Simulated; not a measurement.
# Ca2Pd4, r2SCAN: a self-consistent calculation at fixed positions

Program: an electronic-structure code (development build), plane waves with its own PAW datasets. The cell is a known structure type with other elements put in, at an estimated volume. It was generated, and needn't be a real material.

## Input

Lengths are in Å, energies in eV and positions fractional. Keys for the starting density, mixing and convergence are left out.

```yaml
crystal:
  lattice:
    - [3.473209, 0.0, 0.0]
    - [-1.736604, 3.007889, 0.0]
    - [-1.736604, 1.002627, 10.638369]
  atoms:
    - { symbol: Ca, position: [0.0, 0.0, 0.0] }
    - { symbol: Ca, position: [0.5, 0.5, 0.5] }
    - { symbol: Pd, position: [0.123, 0.877, 0.369] }
    - { symbol: Pd, position: [0.877, 0.123, 0.631] }
    - { symbol: Pd, position: [0.289, 0.711, 0.867] }
    - { symbol: Pd, position: [0.711, 0.289, 0.133] }
kpoints:
  mp_grid: { grid: [6, 6, 2], shift: [0.5, 0.5, 0.5] }
magnetization:
  spin_polarized: false
scf:
  occupations: { method: fermi_dirac }
  lower_state_search: "off"
hamiltonian:
  pseudopotentials: { kind: paw }
  xc: r2scan
basis:
  ecutwfc: 500
```

## Result

- Free energy: -31582.7999 eV per cell, -5263.8000 eV per atom (its zero depends on the PAW datasets)
- Energy extrapolated to zero smearing: -31582.7660 eV per cell
- Valence electrons: 92
- k-points at the start of the run: 21
- Spin: not polarised

Electrons near each atom are the smooth valence density's integral over a sphere (radii in Å: Ca 1.40, Pd 1.40). The spheres may overlap, only waves up to 11 Å⁻¹ are summed, and the values aren't ionic charges.

| Atom | Electrons |
|---|---|
| Ca 1 | 9.34 |
| Ca 2 | 9.37 |
| Pd 3 | 17.36 |
| Pd 4 | 17.36 |
| Pd 5 | 17.34 |
| Pd 6 | 17.34 |

Long-wave Fourier components of the smooth valence density, as the integral over the cell of the density times exp(-iG·r), in electrons:

| h k l | d, Å | Re | Im |
|---|---|---|---|
| 0 0 1 | 10.638 | -0.32 | 0.00 |
| 0 0 2 | 5.319 | 10.6 | 0.00 |
| 0 0 3 | 3.546 | -0.61 | 0.00 |
| 1 0 0 | 2.995 | 11.0 | 0.00 |
| 1 -1 -1 | 2.995 | 11.0 | 0.00 |
| 0 1 0 | 2.995 | 11.0 | 0.00 |
| 1 0 -1 | 2.956 | -8.70 | 0.00 |
| 1 -1 0 | 2.956 | -8.71 | 0.00 |
| 0 1 1 | 2.956 | -8.70 | 0.00 |
| 0 1 -1 | 2.814 | 0.79 | 0.00 |
| 1 0 1 | 2.814 | 0.79 | 0.00 |
| 1 -1 -2 | 2.814 | 0.78 | 0.00 |
| 0 1 2 | 2.721 | -36.4 | 0.00 |
| 1 0 -2 | 2.721 | -36.4 | 0.00 |

This state isn't known to be the ground state.
